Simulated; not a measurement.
# CuZn, PBE: a self-consistent calculation at fixed positions

Program: an electronic-structure code (development build), plane waves with its own PAW datasets. The cell is a known structure type with other elements put in, at an estimated volume. It was generated, and needn't be a real material.

## Input

Lengths are in Å, energies in eV and positions fractional. Keys for the starting density, mixing and convergence are left out.

```yaml
crystal:
  lattice:
    - [2.926666, 0.0, 0.0]
    - [0.0, 2.926666, 0.0]
    - [0.0, 0.0, 2.926666]
  atoms:
    - { symbol: Cu, position: [0.0, 0.0, 0.0] }
    - { symbol: Zn, position: [0.5, 0.5, 0.5] }
kpoints:
  mp_grid: { grid: [6, 6, 6], shift: [0.0, 0.0, 0.0] }
magnetization:
  spin_polarized: false
scf:
  occupations: { method: gaussian, width: 0.0795 }
  lower_state_search: "off"
hamiltonian:
  pseudopotentials: { kind: paw }
  xc: pbe
basis:
  ecutwfc: 420
```

## Result

- Free energy: -9944.2878 eV per cell, -4972.1439 eV per atom (its zero depends on the PAW datasets)
- Energy extrapolated to zero smearing: -9944.2849 eV per cell
- Valence electrons: 31
- k-points at the start of the run: 20
- Spin: not polarised

Electrons near each atom are the smooth valence density's integral over a sphere (radii in Å: Cu 1.40, Zn 1.40). The spheres may overlap, only waves up to 11 Å⁻¹ are summed, and the values aren't ionic charges.

| Atom | Electrons |
|---|---|
| Cu 1 | 18.94 |
| Zn 2 | 11.77 |

Long-wave Fourier components of the smooth valence density, as its integral over the cell times exp(-iG·r), in electrons:

| h k l | d, Å | Re | Im |
|---|---|---|---|
| 0 0 1 | 2.927 | 6.08 | 0.00 |
| 0 1 0 | 2.927 | 6.08 | 0.00 |
| 1 0 0 | 2.927 | 6.08 | 0.00 |
| 0 1 1 | 2.070 | 18.2 | 0.00 |
| 0 1 -1 | 2.070 | 18.2 | 0.00 |
| 1 0 1 | 2.070 | 18.2 | 0.00 |
| 1 0 -1 | 2.070 | 18.2 | 0.00 |
| 1 1 0 | 2.070 | 18.2 | 0.00 |
| 1 -1 0 | 2.070 | 18.2 | 0.00 |
| 1 1 1 | 1.690 | 4.31 | 0.00 |
| 1 1 -1 | 1.690 | 4.31 | 0.00 |
| 1 -1 1 | 1.690 | 4.31 | 0.00 |
| 1 -1 -1 | 1.690 | 4.31 | 0.00 |
| 0 0 2 | 1.463 | 13.1 | 0.00 |

This state isn't known to be the ground state.
